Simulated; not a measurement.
# Ti2Na4O4, r2SCAN: a self-consistent calculation at fixed positions

Program: an electronic-structure code (development build), plane waves with its own PAW datasets. The cell is a known structure type with other elements put in, at an estimated volume. It was generated, and needn't be a real material.

## Input

Lengths are in Å, energies in eV and positions fractional. Keys for the starting density, mixing and convergence are left out.

```yaml
crystal:
  lattice:
    - [2.89188979, 0.0, 0.0]
    - [1.4459454, -5.19924952, 0.0]
    - [0.0, 0.0, -8.49108189]
  atoms:
    - { symbol: Ti, position: [0.1219, 0.7562, 0.0] }
    - { symbol: Ti, position: [0.8781, 0.2438, 0.5] }
    - { symbol: Na, position: [0.3944, 0.2112, 0.1526] }
    - { symbol: Na, position: [0.6056, 0.7888, 0.6526] }
    - { symbol: Na, position: [0.1479, 0.7042, 0.3306] }
    - { symbol: Na, position: [0.8521, 0.2958, 0.8306] }
    - { symbol: O, position: [0.4799, 0.0402, 0.4099] }
    - { symbol: O, position: [0.5201, 0.9598, 0.9099] }
    - { symbol: O, position: [0.2795, 0.441, 0.5922] }
    - { symbol: O, position: [0.7205, 0.559, 0.0922] }
kpoints:
  mp_grid: { grid: [6, 4, 2], shift: [0.5, 0.5, 0.0] }
magnetization:
  spin_polarized: false
scf:
  occupations: { method: fermi_dirac }
  lower_state_search: "off"
hamiltonian:
  pseudopotentials: { kind: paw }
  xc: r2scan
basis:
  ecutwfc: 500
```

## Result

- Free energy: -13246.2250 eV per cell, -1324.6225 eV per atom (its zero depends on the PAW datasets)
- Energy extrapolated to zero smearing: -13246.2157 eV per cell
- Valence electrons: 84
- k-points at the start of the run: 24
- Spin: not polarised

Electrons near each atom are the smooth valence density's integral over a sphere (radii in Å: Ti 1.40, Na 1.40, O 0.95). The spheres may overlap, only waves up to 11 Å⁻¹ are summed, and the values aren't ionic charges.

| Atom | Electrons |
|---|---|
| Ti 1 | 11.79 |
| Ti 2 | 11.79 |
| Na 3 | 8.48 |
| Na 4 | 8.48 |
| Na 5 | 8.45 |
| Na 6 | 8.45 |
| O 7 | 5.77 |
| O 8 | 5.77 |
| O 9 | 5.77 |
| O 10 | 5.77 |

Long-wave Fourier components of the smooth valence density, as its integral over the cell times exp(-iG·r), in electrons:

| h k l | d, Å | Re | Im |
|---|---|---|---|
| 0 1 0 | 5.199 | 0.54 | 0.00 |
| 0 1 1 | 4.434 | 1.35 | 8.41 |
| 0 1 -1 | 4.434 | -1.35 | 8.41 |
| 0 0 2 | 4.245 | 13.6 | -1.49 |
| 0 1 2 | 3.288 | 1.90 | 9.86 |
| 0 1 -2 | 3.288 | 1.90 | -9.86 |
| 1 0 0 | 2.786 | -2.66 | 0.00 |
| 1 1 0 | 2.786 | -2.66 | 0.00 |
| 1 0 1 | 2.647 | -11.2 | -1.01 |
| 1 0 -1 | 2.647 | 11.2 | -1.01 |
| 1 1 1 | 2.647 | 11.2 | 1.01 |
| 1 1 -1 | 2.647 | -11.2 | 1.01 |
| 0 2 0 | 2.600 | -20.9 | 0.00 |
| 0 1 3 | 2.486 | -2.87 | 34.7 |

This state isn't known to be the ground state.
